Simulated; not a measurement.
# V2O4, r2SCAN: a self-consistent calculation at fixed positions

Program: an electronic-structure code (development build), plane waves with its own PAW datasets. The cell is a known structure type with other elements put in, then strained and with its atoms displaced. It was generated, and needn't be a real material.

## Input

Lengths are in Å, energies in eV and positions fractional. Keys for the starting density, mixing and convergence are left out.

```yaml
crystal:
  lattice:
    - [4.413746, 0.123221, -0.061966]
    - [0.123221, 4.37258, -0.097745]
    - [-0.039928, -0.062983, 2.904065]
  atoms:
    - { symbol: V, position: [0.983043, 0.995385, 0.992339] }
    - { symbol: V, position: [0.506427, 0.494818, 0.48964] }
    - { symbol: O, position: [0.273373, 0.27658, 0.022002] }
    - { symbol: O, position: [0.240145, 0.791382, 0.492603] }
    - { symbol: O, position: [0.707701, 0.733441, 0.994377] }
    - { symbol: O, position: [0.777176, 0.196446, 0.502991] }
kpoints:
  mp_grid: { grid: [4, 4, 6], shift: [0.5, 0.0, 0.5] }
magnetization:
  spin_polarized: false
scf:
  occupations: { method: fermi_dirac }
  lower_state_search: "off"
hamiltonian:
  pseudopotentials: { kind: paw }
  xc: r2scan
basis:
  ecutwfc: 500
```

## Result

- Free energy: -8112.0747 eV per cell, -1352.0124 eV per atom (its zero depends on the PAW datasets)
- Energy extrapolated to zero smearing: -8111.9972 eV per cell
- Valence electrons: 50
- k-points at the start of the run: 48
- Spin: not polarised

Electrons near each atom are the smooth valence density's integral over a sphere (radii in Å: V 1.40, O 0.95). The spheres may overlap, only waves up to 11 Å⁻¹ are summed, and the values aren't ionic charges.

| Atom | Electrons |
|---|---|
| V 1 | 13.90 |
| V 2 | 13.95 |
| O 3 | 5.77 |
| O 4 | 5.85 |
| O 5 | 5.83 |
| O 6 | 5.92 |

Long-wave Fourier components of the smooth valence density, as the integral over the cell of the density times exp(-iG·r), in electrons:

| h k l | d, Å | Re | Im |
|---|---|---|---|
| 1 0 0 | 4.407 | -1.00 | 1.24 |
| 0 1 0 | 4.364 | 1.66 | 0.12 |
| 1 1 0 | 3.190 | 17.2 | 0.71 |
| 1 -1 0 | 3.019 | 17.0 | 1.64 |
| 0 0 1 | 2.901 | -0.05 | -0.72 |
| 0 1 -1 | 2.465 | 11.2 | -0.43 |
| 1 0 -1 | 2.453 | 12.4 | -0.40 |
| 1 0 1 | 2.395 | 10.3 | 1.26 |
| 0 1 1 | 2.370 | 9.91 | 1.24 |
| 2 0 0 | 2.204 | -0.49 | 0.83 |
| 1 1 -1 | 2.202 | -13.4 | 0.69 |
| 0 2 0 | 2.182 | 0.29 | 0.72 |
| 1 -1 1 | 2.104 | 12.3 | 0.55 |
| 1 1 1 | 2.095 | -12.4 | 0.92 |

This state isn't known to be the ground state.
